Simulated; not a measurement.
# Co2Cs3O6, r2SCAN +U: a self-consistent calculation at fixed positions

Program: an electronic-structure code (development build), plane waves with its own PAW datasets. The cell is a crystal's, with a point defect. It was generated, and needn't be a real material.

## Input

Lengths are in Å, energies in eV and positions fractional. Keys for the starting density, mixing and convergence are left out.

```yaml
crystal:
  lattice:
    - [6.117881, -0.136343, -0.090317]
    - [-3.177017, 5.517202, -0.117179]
    - [-0.103903, -0.215649, 7.154032]
  atoms:
    - { symbol: Co, position: [0.996374, 0.49666, 0.661338], spin: 3.0 }
    - { symbol: Co, position: [0.513805, 0.514584, 0.005968], spin: 3.0 }
    - { symbol: Cs, position: [0.642227, 0.005465, 0.840608] }
    - { symbol: Cs, position: [0.999735, 0.643377, 0.162086] }
    - { symbol: Cs, position: [0.339495, 0.347358, 0.492917] }
    - { symbol: O, position: [0.420372, 0.199069, 0.152425] }
    - { symbol: O, position: [0.79906, 0.194256, 0.481956] }
    - { symbol: O, position: [0.772753, 0.577636, 0.815585] }
    - { symbol: O, position: [0.180055, 0.408056, 0.854206] }
    - { symbol: O, position: [0.225974, 0.822311, 0.507534] }
    - { symbol: O, position: [0.583464, 0.771433, 0.193098] }
kpoints:
  mp_grid: { grid: [4, 4, 3], shift: [0.5, 0.5, 0.5] }
magnetization:
  spin_polarized: true
scf:
  occupations: { method: methfessel_paxton, width: 0.0159 }
hamiltonian:
  pseudopotentials: { kind: paw }
  xc: r2scan
  hubbard:
    projectors: all-electron-ortho-atomic
    sites: [{ species: Co, l: d, u_eff: 4.74 }]
total_charge: 2
basis:
  ecutwfc: 500
```

## Result

- Free energy: -30728.2225 eV per cell, -2793.4748 eV per atom (its zero depends on the PAW datasets)
- Energy extrapolated to zero smearing: -30728.2226 eV per cell
- Valence electrons: 95
- k-points at the start of the run: 24
- Spin: collinear
- Total spin moment of the cell: about 13.0 μB

Electrons near each atom are the smooth valence density's integral over a sphere (radii in Å: Co 1.39, Cs 1.40, O 0.95). The spheres may overlap, only waves up to 11 Å⁻¹ are summed, and the values aren't ionic charges. The spin moments are the program's own, from other spheres that don't overlap.

| Atom | Electrons | Spin moment, μB |
|---|---|---|
| Co 1 | 16.19 | 2.70 |
| Co 2 | 16.40 | 2.68 |
| Cs 3 | 6.67 | 0.05 |
| Cs 4 | 6.66 | 0.09 |
| Cs 5 | 6.65 | 0.08 |
| O 6 | 5.28 | 1.17 |
| O 7 | 5.27 | 1.16 |
| O 8 | 5.46 | 0.77 |
| O 9 | 5.45 | 0.81 |
| O 10 | 5.27 | 1.16 |
| O 11 | 5.32 | 1.05 |

Long-wave Fourier components of the smooth valence density, as its integral over the cell times exp(-iG·r), in electrons:

| h k l | d, Å | Re | Im |
|---|---|---|---|
| 0 0 1 | 7.142 | 7.57 | 11.8 |
| 0 1 0 | 5.438 | -33.8 | 0.24 |
| 1 -1 0 | 5.434 | -4.86 | 0.44 |
| 1 0 0 | 5.228 | -4.90 | 1.70 |
| 0 1 -1 | 4.459 | -13.9 | 20.5 |
| 1 0 -1 | 4.336 | -19.3 | -9.60 |
| 1 -1 1 | 4.330 | 18.6 | -13.5 |
| 1 -1 -1 | 4.319 | 29.3 | 12.5 |
| 0 1 1 | 4.205 | -6.46 | -8.53 |
| 1 0 1 | 4.110 | -26.0 | 22.1 |
| 0 0 2 | 3.571 | 7.48 | -11.2 |
| 1 -2 0 | 3.182 | -10.3 | 4.52 |
| 0 1 -2 | 3.072 | -6.45 | -13.7 |
| 1 1 0 | 3.058 | -8.92 | 2.14 |

This state isn't known to be the ground state.
